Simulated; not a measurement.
# Tb3Mn3SiGa2, PBE: a self-consistent calculation at fixed positions

Program: an electronic-structure code (development build), plane waves with its own PAW datasets. The cell is strained, with displaced atoms. It was generated, and needn't be a real material.

## Input

Lengths are in Å, energies in eV and positions fractional. Keys for the starting density, mixing and convergence are left out.

```yaml
crystal:
  lattice:
    - [6.963199, -0.04984, -0.106161]
    - [-3.524763, 6.091708, 0.021769]
    - [-0.064911, -0.022107, 4.206208]
  atoms:
    - { symbol: Tb, position: [0.527382, 0.96687, 0.524301] }
    - { symbol: Tb, position: [0.389391, 0.387066, 0.485611] }
    - { symbol: Tb, position: [0.004582, 0.585231, 0.462316] }
    - { symbol: Mn, position: [0.254421, 0.997736, 0.99282] }
    - { symbol: Mn, position: [0.7828, 0.76423, 0.935781] }
    - { symbol: Mn, position: [0.045821, 0.245515, 0.977651] }
    - { symbol: Si, position: [0.886693, 0.955986, 0.466811] }
    - { symbol: Ga, position: [0.381695, 0.699716, 0.996792] }
    - { symbol: Ga, position: [0.632999, 0.307726, 0.021938] }
kpoints:
  mp_grid: { grid: [3, 3, 4], shift: [0.0, 0.0, 0.0] }
magnetization:
  spin_polarized: false
scf:
  occupations: { method: fermi_dirac }
  lower_state_search: "off"
hamiltonian:
  pseudopotentials: { kind: paw }
  xc: pbe
basis:
  ecutwfc: 420
```

## Result

- Free energy: -49713.0051 eV per cell, -5523.6672 eV per atom (its zero depends on the PAW datasets)
- Energy extrapolated to zero smearing: -49711.7630 eV per cell
- Valence electrons: 132
- k-points at the start of the run: 19
- Spin: not polarised

Electrons near each atom are the smooth valence density's integral over a sphere (radii in Å: Tb 1.40, Mn 1.40, Si 1.40, Ga 1.40). The spheres may overlap, only waves up to 11 Å⁻¹ are summed, and the values aren't ionic charges.

| Atom | Electrons |
|---|---|
| Tb 1 | 17.16 |
| Tb 2 | 16.92 |
| Tb 3 | 16.87 |
| Mn 4 | 14.38 |
| Mn 5 | 14.46 |
| Mn 6 | 14.18 |
| Si 7 | 3.42 |
| Ga 8 | 12.28 |
| Ga 9 | 12.17 |

Long-wave Fourier components of the smooth valence density, as its integral over the cell times exp(-iG·r), in electrons:

| h k l | d, Å | Re | Im |
|---|---|---|---|
| 1 -1 0 | 6.075 | -3.57 | -2.84 |
| 0 1 0 | 6.066 | -0.23 | 2.25 |
| 1 0 0 | 6.000 | -11.3 | -9.62 |
| 0 0 1 | 4.205 | 12.4 | 2.96 |
| 1 -2 0 | 3.519 | -4.48 | 8.47 |
| 1 0 -1 | 3.496 | 10.8 | 2.80 |
| 1 -1 -1 | 3.493 | 17.4 | -5.56 |
| 2 -1 0 | 3.480 | 7.40 | 0.21 |
| 1 1 0 | 3.475 | -17.2 | 0.35 |
| 0 1 -1 | 3.473 | 16.5 | -8.03 |
| 0 1 1 | 3.438 | 8.70 | 4.96 |
| 1 -1 1 | 3.423 | 9.37 | 4.07 |
| 1 0 1 | 3.393 | 4.22 | 0.53 |
| 2 -2 0 | 3.038 | 7.05 | 7.65 |

This state isn't known to be the ground state.
